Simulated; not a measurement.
# Yb2Ag2Cu2, a composed functional +U: a self-consistent calculation at fixed positions

Program: an electronic-structure code (development build), plane waves with its own PAW datasets. The cell is a known structure type with other elements put in, then strained and with its atoms displaced. It was generated, and needn't be a real material.

## Input

Lengths are in Å, energies in eV and positions fractional. Keys for the starting density, mixing and convergence are left out.

```yaml
crystal:
  lattice:
    - [4.253329, 0.043755, -0.022095]
    - [-2.088771, 3.687832, -0.028992]
    - [-0.040447, -0.084637, 7.831741]
  atoms:
    - { symbol: Yb, position: [0.919796, 0.929343, 0.016906] }
    - { symbol: Yb, position: [0.004691, 0.002527, 0.542294] }
    - { symbol: Ag, position: [0.369224, 0.715178, 0.752368] }
    - { symbol: Ag, position: [0.654498, 0.277592, 0.272484] }
    - { symbol: Cu, position: [0.296827, 0.633289, 0.249758] }
    - { symbol: Cu, position: [0.667637, 0.39494, 0.771124] }
kpoints:
  mp_grid: { grid: [5, 5, 3], shift: [0.5, 0.5, 0.5] }
magnetization:
  spin_polarized: false
scf:
  occupations: { method: gaussian, width: 0.2374 }
hamiltonian:
  pseudopotentials: { kind: paw }
  xc: { exchange: r2scan, correlation: pbe }
  hubbard:
    projectors: all-electron-ortho-atomic
    sites:
      - { species: Cu, l: d, u_eff: 6.47 }
      - { species: Yb, l: f, u_eff: 6.3 }
basis:
  ecutwfc: 500
```

## Result

- Free energy: -56073.6289 eV per cell, -9345.6048 eV per atom (its zero depends on the PAW datasets)
- Energy extrapolated to zero smearing: -56073.5901 eV per cell
- Valence electrons: 124
- k-points at the start of the run: 38
- Spin: not polarised

Electrons near each atom are the smooth valence density's integral over a sphere (radii in Å: Yb 1.40, Ag 1.40, Cu 1.40). The spheres may overlap, only waves up to 11 Å⁻¹ are summed, and the values aren't ionic charges.

| Atom | Electrons |
|---|---|
| Yb 1 | 22.12 |
| Yb 2 | 22.11 |
| Ag 3 | 18.38 |
| Ag 4 | 18.25 |
| Cu 5 | 18.68 |
| Cu 6 | 18.82 |

Eigenvalues of the Hubbard occupation matrices (for one spin):

- Yb 1 4f: 1.00 1.00 1.00 1.00 1.00 1.00 1.00
- Yb 2 4f: 1.00 1.00 1.00 1.00 1.00 1.00 1.00
- Cu 5 3d: 0.99 0.99 0.99 0.99 0.99
- Cu 6 3d: 0.98 0.99 0.99 0.99 0.99

Long-wave Fourier components of the smooth valence density, as its integral over the cell times exp(-iG·r), in electrons:

| h k l | d, Å | Re | Im |
|---|---|---|---|
| 0 0 1 | 7.830 | 0.86 | 3.52 |
| 0 0 2 | 3.915 | -26.3 | -4.77 |
| 1 0 0 | 3.722 | 4.08 | 8.32 |
| 0 1 0 | 3.708 | 6.20 | 9.56 |
| 1 -1 0 | 3.657 | 7.76 | 0.53 |
| 1 0 -1 | 3.387 | 4.05 | 10.8 |
| 0 1 -1 | 3.380 | 2.51 | 8.10 |
| 1 0 1 | 3.336 | -7.52 | 7.15 |
| 0 1 1 | 3.324 | -7.40 | 9.12 |
| 1 -1 1 | 3.316 | 9.21 | 11.2 |
| 1 -1 -1 | 3.311 | -6.35 | -9.65 |
| 1 0 -2 | 2.724 | 56.1 | 22.5 |
| 0 1 -2 | 2.722 | 45.2 | 18.2 |
| 1 -1 2 | 2.675 | 57.4 | -13.7 |

This state isn't known to be the ground state.
